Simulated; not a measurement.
# Rh4Lu2, a composed functional: a self-consistent calculation at fixed positions

Program: an electronic-structure code (development build), plane waves with its own PAW datasets. The cell matches entry 1523661 of the Crystallography Open Database, at 1.016 times its volume per atom.

## Input

Lengths are in Å, energies in eV and positions fractional. Keys for the starting density, mixing and convergence are left out.

```yaml
crystal:
  lattice:
    - [0.0, 3.697218, 3.697218]
    - [3.697218, 0.0, 3.697218]
    - [3.697218, 3.697218, 0.0]
  atoms:
    - { symbol: Rh, position: [0.625, 0.625, 0.625] }
    - { symbol: Rh, position: [0.125, 0.625, 0.625] }
    - { symbol: Rh, position: [0.625, 0.625, 0.125] }
    - { symbol: Rh, position: [0.625, 0.125, 0.625] }
    - { symbol: Lu, position: [0.0, 0.0, 0.0] }
    - { symbol: Lu, position: [0.25, 0.25, 0.25] }
kpoints:
  mp_grid: { grid: [4, 4, 4], shift: [0.0, 0.0, 0.0] }
magnetization:
  spin_polarized: false
scf:
  occupations: { method: fermi_dirac }
  lower_state_search: "off"
hamiltonian:
  pseudopotentials: { kind: paw }
  xc: { exchange: { rpw86: 0.32, slater: 0.68 }, correlation: pbesol }
basis:
  ecutwfc: 420
```

## Result

- Free energy: -54330.7757 eV per cell, -9055.1293 eV per atom (its zero depends on the PAW datasets)
- Energy extrapolated to zero smearing: -54330.6999 eV per cell
- Valence electrons: 118
- k-points at the start of the run: 8
- Spin: not polarised

Electrons near each atom are the smooth valence density's integral over a sphere (radii in Å: Rh 1.40, Lu 1.40). The spheres may overlap, only waves up to 11 Å⁻¹ are summed, and the values aren't ionic charges.

| Atom | Electrons |
|---|---|
| Rh 1 | 16.47 |
| Rh 2 | 16.47 |
| Rh 3 | 16.47 |
| Rh 4 | 16.47 |
| Lu 5 | 22.97 |
| Lu 6 | 22.97 |

Long-wave Fourier components of the smooth valence density, as the integral over the cell of the density times exp(-iG·r), in electrons:

| h k l | d, Å | Re | Im |
|---|---|---|---|
| 0 0 1 | 4.269 | 1.36 | -1.36 |
| 0 1 0 | 4.269 | 1.36 | -1.36 |
| 1 0 0 | 4.269 | 1.36 | -1.36 |
| 1 1 1 | 4.269 | 1.36 | 1.36 |
| 1 1 2 | 2.614 | 31.3 | 0.00 |
| 1 -1 0 | 2.614 | 31.3 | 0.00 |
| 0 1 -1 | 2.614 | 31.3 | 0.00 |
| 1 0 -1 | 2.614 | 31.3 | 0.00 |
| 1 2 1 | 2.614 | 31.3 | 0.00 |
| 2 1 1 | 2.614 | 31.3 | 0.00 |
| 0 1 2 | 2.229 | 24.9 | 24.9 |
| 0 2 1 | 2.229 | 24.9 | 24.9 |
| 1 0 2 | 2.229 | 24.9 | 24.9 |
| 1 2 2 | 2.229 | 24.9 | -24.9 |

This state isn't known to be the ground state.
